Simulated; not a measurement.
# Cu2Cr2S4, a composed functional: a self-consistent calculation at fixed positions

Program: an electronic-structure code (development build), plane waves with its own PAW datasets. The cell is disordered. It was generated, and needn't be a real material.

## Input

Lengths are in Å, energies in eV and positions fractional. Keys for the starting density, mixing and convergence are left out.

```yaml
crystal:
  lattice:
    - [4.666738, -0.101496, 0.257148]
    - [0.614968, 5.626776, -0.290798]
    - [0.104677, -0.000845, 5.436692]
  atoms:
    - { symbol: Cu, position: [0.121377, 0.729792, 0.649446] }
    - { symbol: Cu, position: [0.613907, 0.587799, 0.884465] }
    - { symbol: Cr, position: [0.787072, 0.164411, 0.598287] }
    - { symbol: Cr, position: [0.691765, 0.038975, 0.100103] }
    - { symbol: S, position: [0.254036, 0.177105, 0.843928] }
    - { symbol: S, position: [0.444235, 0.447307, 0.327174] }
    - { symbol: S, position: [0.206535, 0.82771, 0.171132] }
    - { symbol: S, position: [0.956852, 0.42503, 0.207556] }
kpoints:
  mp_grid: { grid: [4, 3, 4], shift: [0.0, 0.0, 0.0] }
magnetization:
  spin_polarized: false
scf:
  occupations: { method: gaussian, width: 0.016 }
  lower_state_search: "off"
hamiltonian:
  pseudopotentials: { kind: paw }
  xc: { exchange: { pbe: 0.69, b88: 0.31 }, correlation: pbesol }
basis:
  ecutwfc: 420
```

## Result

- Free energy: -23650.8656 eV per cell, -2956.3582 eV per atom (its zero depends on the PAW datasets)
- Energy extrapolated to zero smearing: -23650.8651 eV per cell
- Valence electrons: 90
- k-points at the start of the run: 26
- Spin: not polarised

Electrons near each atom are the smooth valence density's integral over a sphere (radii in Å: Cu 1.40, Cr 1.40, S 1.32). The spheres may overlap, only waves up to 11 Å⁻¹ are summed, and the values aren't ionic charges.

| Atom | Electrons |
|---|---|
| Cu 1 | 18.12 |
| Cu 2 | 18.23 |
| Cr 3 | 12.87 |
| Cr 4 | 12.95 |
| S 5 | 5.15 |
| S 6 | 5.27 |
| S 7 | 5.19 |
| S 8 | 5.25 |

Long-wave Fourier components of the smooth valence density, as the integral over the cell of the density times exp(-iG·r), in electrons:

| h k l | d, Å | Re | Im |
|---|---|---|---|
| 0 1 0 | 5.639 | -3.23 | 9.20 |
| 0 0 1 | 5.414 | 6.46 | 16.6 |
| 1 0 0 | 4.644 | -0.89 | 12.9 |
| 0 1 -1 | 4.019 | 9.18 | 9.83 |
| 0 1 1 | 3.801 | -14.4 | -5.65 |
| 1 1 0 | 3.750 | 23.3 | 8.93 |
| 1 0 1 | 3.671 | -16.3 | 14.8 |
| 1 -1 0 | 3.439 | -9.25 | 0.08 |
| 1 0 -1 | 3.395 | -18.9 | 7.32 |
| 1 1 1 | 3.122 | -8.01 | -2.88 |
| 1 1 -1 | 3.046 | -15.4 | -25.8 |
| 1 -1 1 | 3.033 | 26.8 | 6.63 |
| 0 2 0 | 2.820 | -3.28 | -24.9 |
| 1 -1 -1 | 2.789 | 7.25 | 0.22 |

This state isn't known to be the ground state. Spin polarisation was switched off, and a magnetic state may lie much lower.
